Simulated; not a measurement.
# Be4Si4, a composed functional: a self-consistent calculation at fixed positions

Program: an electronic-structure code (development build), plane waves with its own PAW datasets. The cell is a known structure type with other elements put in, at an estimated volume. It was generated, and needn't be a real material.

## Input

Lengths are in Å, energies in eV and positions fractional. Keys for the starting density, mixing and convergence are left out.

```yaml
crystal:
  lattice:
    - [4.23955, 0.0, 0.0]
    - [0.0, 4.23955, 0.0]
    - [0.0, 0.0, 4.23955]
  atoms:
    - { symbol: Be, position: [0.1395, 0.1395, 0.1395] }
    - { symbol: Be, position: [0.3605, 0.8605, 0.6395] }
    - { symbol: Be, position: [0.6395, 0.3605, 0.8605] }
    - { symbol: Be, position: [0.8605, 0.6395, 0.3605] }
    - { symbol: Si, position: [0.8474, 0.8474, 0.8474] }
    - { symbol: Si, position: [0.6526, 0.1526, 0.3474] }
    - { symbol: Si, position: [0.3474, 0.6526, 0.1526] }
    - { symbol: Si, position: [0.1526, 0.3474, 0.6526] }
kpoints:
  mp_grid: { grid: [3, 3, 3], shift: [0, 0, 0] }
magnetization:
  spin_polarized: false
scf:
  occupations: { method: cold, width: 0.0442 }
hamiltonian:
  pseudopotentials: { kind: paw }
  xc: { preset: r2scan0, exx: 0.103 }
basis:
  ecutwfc: 500
```

## Result

The hybrid ran on the mesh above. Its free energy and density were then corrected to a 4×4×4 mesh, by adding the change that an r2SCAN run showed between the two meshes.

- Free energy: -2923.8094 eV per cell, -365.4762 eV per atom (its zero depends on the PAW datasets)
- Valence electrons: 24
- k-points at the start of the run: 4
- Spin: not polarised

Electrons near each atom are the smooth valence density's integral over a sphere (radii in Å: Be 1.31, Si 1.40). The spheres may overlap, only waves up to 11 Å⁻¹ are summed, and the values aren't ionic charges.

| Atom | Electrons |
|---|---|
| Be 1 | 2.68 |
| Be 2 | 2.68 |
| Be 3 | 2.68 |
| Be 4 | 2.68 |
| Si 5 | 4.05 |
| Si 6 | 4.05 |
| Si 7 | 4.05 |
| Si 8 | 4.05 |

Long-wave Fourier components of the smooth valence density, as its integral over the cell times exp(-iG·r), in electrons:

| h k l | d, Å | Re | Im |
|---|---|---|---|
| 0 1 1 | 2.998 | 0.00 | 0.81 |
| 0 1 -1 | 2.998 | 0.00 | 0.81 |
| 1 0 1 | 2.998 | 0.00 | 0.81 |
| 1 0 -1 | 2.998 | 0.00 | -0.81 |
| 1 1 0 | 2.998 | 0.00 | 0.81 |
| 1 -1 0 | 2.998 | 0.00 | 0.81 |
| 1 1 1 | 2.448 | 0.69 | -0.53 |
| 1 1 -1 | 2.448 | 0.69 | 0.53 |
| 1 -1 1 | 2.448 | 0.69 | 0.53 |
| 1 -1 -1 | 2.448 | 0.69 | -0.53 |
| 0 0 2 | 2.120 | -0.21 | 0.00 |
| 0 2 0 | 2.120 | -0.21 | 0.00 |
| 2 0 0 | 2.120 | -0.21 | 0.00 |
| 0 1 2 | 1.896 | 0.00 | -0.17 |

This state isn't known to be the ground state.
